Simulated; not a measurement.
# Zn2CaAs2, a composed functional: a self-consistent calculation at fixed positions

Program: an electronic-structure code (development build), plane waves with its own PAW datasets. The cell is a crystal's, with a point defect. It was generated, and needn't be a real material.

## Input

Lengths are in Å, energies in eV and positions fractional. Keys for the starting density, mixing and convergence are left out.

```yaml
crystal:
  lattice:
    - [4.432928, -0.130085, -0.021607]
    - [-2.329121, 3.964558, -0.008364]
    - [-0.035145, -0.036, 7.408289]
  atoms:
    - { symbol: Zn, position: [0.045321, 0.00723, 0.005425] }
    - { symbol: Zn, position: [0.349136, 0.662462, 0.645315] }
    - { symbol: Ca, position: [0.595593, 0.329663, 0.339578] }
    - { symbol: As, position: [0.368459, 0.652481, 0.243711] }
    - { symbol: As, position: [0.674192, 0.320226, 0.744944] }
kpoints:
  mp_grid: { grid: [5, 5, 3], shift: [0.5, 0.0, 0.0] }
magnetization:
  spin_polarized: false
scf:
  occupations: { method: cold, width: 0.1869 }
  lower_state_search: "off"
hamiltonian:
  pseudopotentials: { kind: paw }
  xc: { exchange: r2scan, correlation: pbe }
basis:
  ecutwfc: 500
```

## Result

- Free energy: -18200.0103 eV per cell, -3640.0021 eV per atom (its zero depends on the PAW datasets)
- Energy extrapolated to zero smearing: -18200.0103 eV per cell
- Valence electrons: 64
- k-points at the start of the run: 38
- Spin: not polarised

Electrons near each atom are the smooth valence density's integral over a sphere (radii in Å: Zn 1.40, Ca 1.40, As 1.40). The spheres may overlap, only waves up to 11 Å⁻¹ are summed, and the values aren't ionic charges.

| Atom | Electrons |
|---|---|
| Zn 1 | 10.66 |
| Zn 2 | 10.97 |
| Ca 3 | 8.69 |
| As 4 | 14.21 |
| As 5 | 13.97 |

Long-wave Fourier components of the smooth valence density, as its integral over the cell times exp(-iG·r), in electrons:

| h k l | d, Å | Re | Im |
|---|---|---|---|
| 0 0 1 | 7.408 | -0.27 | 0.97 |
| 1 -1 0 | 3.949 | -4.82 | 1.97 |
| 0 1 0 | 3.894 | -10.6 | 0.74 |
| 1 0 0 | 3.756 | -15.1 | -4.77 |
| 0 0 2 | 3.704 | -18.8 | -5.42 |
| 1 -1 -1 | 3.490 | 3.66 | 3.72 |
| 1 -1 1 | 3.479 | 19.0 | -10.2 |
| 0 1 -1 | 3.462 | 5.10 | -1.66 |
| 0 1 1 | 3.433 | 21.5 | -1.37 |
| 1 0 -1 | 3.368 | 23.3 | -2.87 |
| 1 0 1 | 3.332 | 5.21 | 1.69 |
| 1 -1 -2 | 2.707 | 4.47 | -5.69 |
| 0 1 -2 | 2.698 | 8.63 | -1.22 |
| 1 -1 2 | 2.696 | 27.8 | -0.85 |

This state isn't known to be the ground state.
